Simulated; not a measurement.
# Cr2O8V2, a composed functional: a self-consistent calculation at fixed positions

Program: an electronic-structure code (development build), plane waves with its own PAW datasets. The cell is strained, with displaced atoms. It was generated, and needn't be a real material.

## Input

Lengths are in Å, energies in eV and positions fractional. Keys for the starting density, mixing and convergence are left out.

```yaml
crystal:
  lattice:
    - [2.73097011, 4.03746961, 0.12865412]
    - [2.76046464, -4.0574776, 0.02852871]
    - [-0.16872876, -0.07291052, -5.92182756]
  atoms:
    - { symbol: Cr, position: [0.00357577, 0.99735281, 0.00324112] }
    - { symbol: Cr, position: [0.00130462, 0.01593509, 0.49984093] }
    - { symbol: O, position: [0.24479801, 0.75868945, 0.97372097] }
    - { symbol: O, position: [0.75894631, 0.24596229, 0.47424522] }
    - { symbol: O, position: [0.75660462, 0.23994332, 0.02391081] }
    - { symbol: O, position: [0.23718928, 0.75993345, 0.52289731] }
    - { symbol: O, position: [0.72821829, 0.78159226, 0.74994913] }
    - { symbol: O, position: [0.27661194, 0.21980608, 0.24767416] }
    - { symbol: O, position: [0.772847, 0.72773107, 0.25120234] }
    - { symbol: O, position: [0.22774301, 0.26729387, 0.7514459] }
    - { symbol: V, position: [0.35690875, 0.65229968, 0.74830132] }
    - { symbol: V, position: [0.64694812, 0.35747822, 0.25805977] }
kpoints:
  mp_grid: { grid: [4, 4, 3], shift: [0.5, 0.0, 0.0] }
magnetization:
  spin_polarized: false
scf:
  occupations: { method: fermi_dirac }
  lower_state_search: "off"
hamiltonian:
  pseudopotentials: { kind: paw }
  xc: { exchange: r2scan, correlation: pbe }
basis:
  ecutwfc: 500
```

## Result

- Free energy: -17150.5940 eV per cell, -1429.2162 eV per atom (its zero depends on the PAW datasets)
- Energy extrapolated to zero smearing: -17150.3921 eV per cell
- Valence electrons: 102
- k-points at the start of the run: 24
- Spin: not polarised

Electrons near each atom are the smooth valence density's integral over a sphere (radii in Å: Cr 1.40, O 0.95, V 1.40). The spheres may overlap, only waves up to 11 Å⁻¹ are summed, and the values aren't ionic charges.

| Atom | Electrons |
|---|---|
| Cr 1 | 13.91 |
| Cr 2 | 13.92 |
| O 3 | 5.84 |
| O 4 | 5.95 |
| O 5 | 5.77 |
| O 6 | 5.86 |
| O 7 | 5.85 |
| O 8 | 5.87 |
| O 9 | 5.84 |
| O 10 | 5.81 |
| V 11 | 15.54 |
| V 12 | 15.80 |

Long-wave Fourier components of the smooth valence density, as its integral over the cell times exp(-iG·r), in electrons:

| h k l | d, Å | Re | Im |
|---|---|---|---|
| 0 0 1 | 5.913 | -0.56 | -0.26 |
| 0 1 0 | 4.558 | 12.1 | -0.61 |
| 1 0 0 | 4.523 | 11.1 | -0.16 |
| 1 -1 0 | 4.046 | 15.4 | -0.03 |
| 1 0 -1 | 3.703 | -17.7 | -0.30 |
| 0 1 -1 | 3.670 | 18.2 | 0.84 |
| 0 1 1 | 3.553 | -16.8 | 1.70 |
| 1 0 1 | 3.491 | 17.2 | -0.79 |
| 1 -1 -1 | 3.379 | 22.6 | -0.15 |
| 1 -1 1 | 3.301 | -21.9 | -1.00 |
| 0 0 2 | 2.957 | 1.17 | 0.57 |
| 1 1 0 | 2.742 | 32.5 | -1.67 |
| 1 0 -2 | 2.547 | 26.9 | 0.29 |
| 1 1 -1 | 2.544 | -0.50 | 1.09 |

This state isn't known to be the ground state.
